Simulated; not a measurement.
# RhPr2In8, PBE: a self-consistent calculation at fixed positions

Program: an electronic-structure code (development build), plane waves with its own PAW datasets. The cell is a known structure type with other elements put in, at an estimated volume. It was generated, and needn't be a real material.

## Input

Lengths are in Å, energies in eV and positions fractional. Keys for the starting density, mixing and convergence are left out.

```yaml
crystal:
  lattice:
    - [4.72087, 0.0, 0.0]
    - [0.0, 4.72087, 0.0]
    - [0.0, 0.0, 12.388364]
  atoms:
    - { symbol: Rh, position: [0.0, 0.0, 0.0] }
    - { symbol: Pr, position: [0.0, 0.0, 0.30704] }
    - { symbol: Pr, position: [0.0, 0.0, 0.69296] }
    - { symbol: In, position: [0.5, 0.0, 0.5] }
    - { symbol: In, position: [0.0, 0.5, 0.5] }
    - { symbol: In, position: [0.5, 0.0, 0.11944] }
    - { symbol: In, position: [0.0, 0.5, 0.11944] }
    - { symbol: In, position: [0.5, 0.0, 0.88056] }
    - { symbol: In, position: [0.0, 0.5, 0.88056] }
    - { symbol: In, position: [0.5, 0.5, 0.30563] }
    - { symbol: In, position: [0.5, 0.5, 0.69437] }
kpoints:
  mp_grid: { grid: [4, 4, 2], shift: [0.5, 0.5, 0.5] }
magnetization:
  spin_polarized: false
scf:
  occupations: { method: fermi_dirac, width: 0.0676 }
  lower_state_search: "off"
hamiltonian:
  pseudopotentials: { kind: paw }
  xc: pbe
basis:
  ecutwfc: 420
```

## Result

- Free energy: -65058.5670 eV per cell, -5914.4152 eV per atom (its zero depends on the PAW datasets)
- Energy extrapolated to zero smearing: -65058.3272 eV per cell
- Valence electrons: 147
- k-points at the start of the run: 3
- Spin: not polarised

Electrons near each atom are the smooth valence density's integral over a sphere (radii in Å: Rh 1.40, Pr 1.40, In 1.40). The spheres may overlap, only waves up to 11 Å⁻¹ are summed, and the values aren't ionic charges.

| Atom | Electrons |
|---|---|
| Rh 1 | 16.26 |
| Pr 2 | 10.44 |
| Pr 3 | 10.44 |
| In 4 | 11.43 |
| In 5 | 11.43 |
| In 6 | 11.49 |
| In 7 | 11.49 |
| In 8 | 11.49 |
| In 9 | 11.49 |
| In 10 | 11.45 |
| In 11 | 11.45 |

Long-wave Fourier components of the smooth valence density, as its integral over the cell times exp(-iG·r), in electrons:

| h k l | d, Å | Re | Im |
|---|---|---|---|
| 0 0 1 | 12.388 | 10.9 | 0.00 |
| 0 0 2 | 6.194 | 7.88 | 0.00 |
| 0 1 0 | 4.721 | 11.6 | 0.00 |
| 1 0 0 | 4.721 | 11.6 | 0.00 |
| 0 1 1 | 4.411 | 14.5 | 0.00 |
| 0 1 -1 | 4.411 | 14.5 | 0.00 |
| 1 0 1 | 4.411 | 14.5 | 0.00 |
| 1 0 -1 | 4.411 | 14.5 | 0.00 |
| 0 0 3 | 4.130 | 1.01 | 0.00 |
| 0 1 2 | 3.755 | 15.4 | 0.00 |
| 0 1 -2 | 3.755 | 15.4 | 0.00 |
| 1 0 2 | 3.755 | 15.4 | 0.00 |
| 1 0 -2 | 3.755 | 15.4 | 0.00 |
| 1 1 0 | 3.338 | -8.68 | 0.00 |

This state isn't known to be the ground state.
